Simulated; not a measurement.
# Cs2Co2H6, r2SCAN: a self-consistent calculation at fixed positions

Program: an electronic-structure code (development build), plane waves with its own PAW datasets. The cell is a known structure type with other elements put in, then strained and with its atoms displaced. It was generated, and needn't be a real material.

## Input

Lengths are in Å, energies in eV and positions fractional. Keys for the starting density, mixing and convergence are left out.

```yaml
crystal:
  lattice:
    - [5.725997, -0.045067, 0.036866]
    - [-2.902027, 5.089243, 0.179479]
    - [0.030875, 0.19139, 4.939964]
  atoms:
    - { symbol: Cs, position: [0.307939, 0.646898, 0.732933] }
    - { symbol: Cs, position: [0.655866, 0.325889, 0.16746] }
    - { symbol: Co, position: [0.028855, 0.029553, 0.012235] }
    - { symbol: Co, position: [0.02077, 0.969639, 0.555486] }
    - { symbol: H, position: [0.131742, 0.843195, 0.278814] }
    - { symbol: H, position: [0.301089, 0.136637, 0.757214] }
    - { symbol: H, position: [0.144853, 0.289834, 0.262912] }
    - { symbol: H, position: [0.867302, 0.155382, 0.758386] }
    - { symbol: H, position: [0.719101, 0.829337, 0.278006] }
    - { symbol: H, position: [0.808026, 0.656666, 0.735848] }
kpoints:
  mp_grid: { grid: [4, 4, 4], shift: [0.0, 0.0, 0.0] }
magnetization:
  spin_polarized: false
scf:
  occupations: { method: fermi_dirac, width: 0.0254 }
  lower_state_search: "off"
hamiltonian:
  pseudopotentials: { kind: paw }
  xc: r2scan
basis:
  ecutwfc: 500
```

## Result

- Free energy: -21728.5758 eV per cell, -2172.8576 eV per atom (its zero depends on the PAW datasets)
- Energy extrapolated to zero smearing: -21728.5664 eV per cell
- Valence electrons: 58
- k-points at the start of the run: 36
- Spin: not polarised

Electrons near each atom are the smooth valence density's integral over a sphere (radii in Å: Cs 1.40, Co 1.39, H 0.66). The spheres may overlap, only waves up to 11 Å⁻¹ are summed, and the values aren't ionic charges.

| Atom | Electrons |
|---|---|
| Cs 1 | 6.74 |
| Cs 2 | 6.72 |
| Co 3 | 16.54 |
| Co 4 | 16.58 |
| H 5 | 0.63 |
| H 6 | 0.67 |
| H 7 | 0.61 |
| H 8 | 0.62 |
| H 9 | 0.59 |
| H 10 | 0.62 |

Long-wave Fourier components of the smooth valence density, as its integral over the cell times exp(-iG·r), in electrons:

| h k l | d, Å | Re | Im |
|---|---|---|---|
| 0 1 0 | 5.055 | 24.8 | -0.45 |
| 1 -1 0 | 5.017 | 25.4 | -5.08 |
| 1 0 0 | 4.947 | 26.1 | -5.09 |
| 0 0 1 | 4.928 | 2.73 | 4.74 |
| 0 1 1 | 3.675 | -6.51 | -4.91 |
| 1 0 1 | 3.582 | 5.73 | 5.08 |
| 1 -1 -1 | 3.564 | 4.65 | -0.63 |
| 1 -1 1 | 3.470 | -3.26 | 4.86 |
| 1 0 -1 | 3.408 | -6.00 | -2.66 |
| 0 1 -1 | 3.399 | 6.01 | -9.79 |
| 1 -2 0 | 2.925 | 27.2 | -4.15 |
| 1 1 0 | 2.884 | 27.8 | -3.09 |
| 2 -1 0 | 2.862 | 27.3 | -6.33 |
| 1 -2 -1 | 2.585 | 0.80 | 4.75 |

This state isn't known to be the ground state.
